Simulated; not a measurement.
# Br8Th2, r2SCAN: a self-consistent calculation at fixed positions

Program: an electronic-structure code (development build), plane waves with its own PAW datasets. The cell is a known structure type with other elements put in, then strained and with its atoms displaced. It was generated, and needn't be a real material.

## Input

Lengths are in Å, energies in eV and positions fractional. Keys for the starting density, mixing and convergence are left out.

```yaml
crystal:
  lattice:
    - [-4.629615, 4.601755, 3.894725]
    - [4.641108, -4.616864, 3.924966]
    - [4.367084, 4.354334, -3.911901]
  atoms:
    - { symbol: Br, position: [0.348229, 0.80926, 0.586504] }
    - { symbol: Br, position: [0.793704, 0.73474, 0.430373] }
    - { symbol: Br, position: [0.726221, 0.798418, 0.905524] }
    - { symbol: Br, position: [0.837662, 0.395625, 0.11057] }
    - { symbol: Br, position: [0.652073, 0.185262, 0.414512] }
    - { symbol: Br, position: [0.179139, 0.627491, 0.869932] }
    - { symbol: Br, position: [0.253456, 0.21758, 0.038755] }
    - { symbol: Br, position: [0.223818, 0.291623, 0.557379] }
    - { symbol: Th, position: [0.890916, 0.13008, 0.774666] }
    - { symbol: Th, position: [0.105456, 0.872521, 0.226935] }
kpoints:
  mp_grid: { grid: [3, 3, 3], shift: [0.0, 0.0, 0.5] }
magnetization:
  spin_polarized: false
scf:
  occupations: { method: fermi_dirac }
  lower_state_search: "off"
hamiltonian:
  pseudopotentials: { kind: paw }
  xc: r2scan
basis:
  ecutwfc: 500
```

## Result

- Free energy: -48850.1148 eV per cell, -4885.0115 eV per atom (its zero depends on the PAW datasets)
- Energy extrapolated to zero smearing: -48850.1148 eV per cell
- Valence electrons: 80
- k-points at the start of the run: 14
- Spin: not polarised

Electrons near each atom are the smooth valence density's integral over a sphere (radii in Å: Br 1.40, Th 1.40). The spheres may overlap, only waves up to 11 Å⁻¹ are summed, and the values aren't ionic charges.

| Atom | Electrons |
|---|---|
| Br 1 | 6.12 |
| Br 2 | 6.14 |
| Br 3 | 6.21 |
| Br 4 | 6.16 |
| Br 5 | 6.11 |
| Br 6 | 6.12 |
| Br 7 | 6.28 |
| Br 8 | 6.12 |
| Th 9 | 8.50 |
| Th 10 | 8.34 |

Long-wave Fourier components of the smooth valence density, as its integral over the cell times exp(-iG·r), in electrons:

| h k l | d, Å | Re | Im |
|---|---|---|---|
| 1 -1 0 | 6.537 | 0.74 | 1.63 |
| 0 0 1 | 6.166 | 0.64 | 1.99 |
| 0 1 0 | 5.910 | 8.32 | 0.58 |
| 0 1 -1 | 5.898 | -5.27 | -1.05 |
| 1 0 -1 | 5.894 | 7.45 | 0.66 |
| 1 0 0 | 5.876 | 13.4 | -0.32 |
| 1 -1 -1 | 4.498 | 20.6 | -0.08 |
| 1 -1 1 | 4.472 | -17.4 | 0.40 |
| 1 1 -1 | 3.910 | 0.15 | -1.67 |
| 1 -2 0 | 3.649 | -0.82 | 0.90 |
| 1 -2 1 | 3.639 | -0.88 | 2.81 |
| 2 -1 -1 | 3.636 | 3.22 | 0.44 |
| 2 -1 0 | 3.625 | 0.38 | -0.87 |
| 0 1 1 | 3.511 | -2.29 | -0.34 |

This state isn't known to be the ground state.
